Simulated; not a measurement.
# Ni2S2Tl, r2SCAN +U: a self-consistent calculation at fixed positions

Program: an electronic-structure code (development build), plane waves with its own PAW datasets. The cell is a slab in vacuum. It was generated, and needn't be a real material.

## Input

Lengths are in Å, energies in eV and positions fractional. Keys for the starting density, mixing and convergence are left out.

```yaml
crystal:
  lattice:
    - [3.947262, 0.0, 0.0]
    - [-0.028389, 3.830072, 0.0]
    - [0.0, 0.0, 21.88393808]
  atoms:
    - { symbol: Ni, position: [0.021085, 0.550707, 0.55437431], spin: 2.0 }
    - { symbol: Ni, position: [0.545981, 0.03554, 0.54691724], spin: 2.0 }
    - { symbol: S, position: [0.567172, 0.564911, 0.47977138] }
    - { symbol: S, position: [0.018949, 0.084745, 0.61158728] }
    - { symbol: Tl, position: [0.069893, 0.093598, 0.38841272] }
kpoints:
  mp_grid: { grid: [5, 5, 1], shift: [0.0, 0.5, 0.0] }
magnetization:
  spin_polarized: true
scf:
  occupations: { method: fermi_dirac }
hamiltonian:
  pseudopotentials: { kind: paw }
  xc: r2scan
  hubbard:
    projectors: all-electron-ortho-atomic
    sites: [{ species: Ni, l: d, u_eff: 4.97 }]
efield:
  axis: 3
  dipole_correction: true
  amplitude: 0.14
basis:
  ecutwfc: 500
```

## Result

- Free energy: -24958.5537 eV per cell, -4991.7107 eV per atom (its zero depends on the PAW datasets)
- Energy extrapolated to zero smearing: -24958.5281 eV per cell
- Valence electrons: 61
- k-points at the start of the run: 13
- Spin: collinear
- Total spin moment of the cell: about 3.0 μB

Electrons near each atom are the smooth valence density's integral over a sphere (radii in Å: Ni 1.38, S 1.32, Tl 1.40). The spheres may overlap, only waves up to 11 Å⁻¹ are summed, and the values aren't ionic charges. The spin moments are the program's own, from other spheres that don't overlap.

| Atom | Electrons | Spin moment, μB |
|---|---|---|
| Ni 1 | 17.59 | 1.08 |
| Ni 2 | 17.25 | 1.67 |
| S 3 | 5.35 | 0.06 |
| S 4 | 5.40 | 0.12 |
| Tl 5 | 11.10 | -0.02 |

Long-wave Fourier components of the smooth valence density, as its integral over the cell times exp(-iG·r), in electrons:

| h k l | d, Å | Re | Im |
|---|---|---|---|
| 0 0 1 | 21.884 | -54.1 | 6.03 |
| 0 0 2 | 10.942 | 36.6 | -12.9 |
| 0 0 3 | 7.295 | -16.0 | 20.3 |
| 0 0 4 | 5.471 | -0.62 | -26.7 |
| 0 0 5 | 4.377 | 9.84 | 30.2 |
| 1 0 0 | 3.947 | 8.89 | -0.33 |
| 1 0 1 | 3.885 | -8.34 | -1.95 |
| 1 0 -1 | 3.885 | -3.38 | 0.80 |
| 0 1 0 | 3.830 | 7.08 | -3.73 |
| 0 1 1 | 3.773 | -7.10 | -0.39 |
| 0 1 -1 | 3.773 | -2.58 | 4.96 |
| 1 0 2 | 3.713 | 2.29 | 4.39 |
| 1 0 -2 | 3.713 | -5.37 | 1.03 |
| 0 0 6 | 3.647 | -12.8 | -29.2 |

A later search on this cell and these settings reached a state 4.5 meV per atom lower, so the state above isn't the ground state.
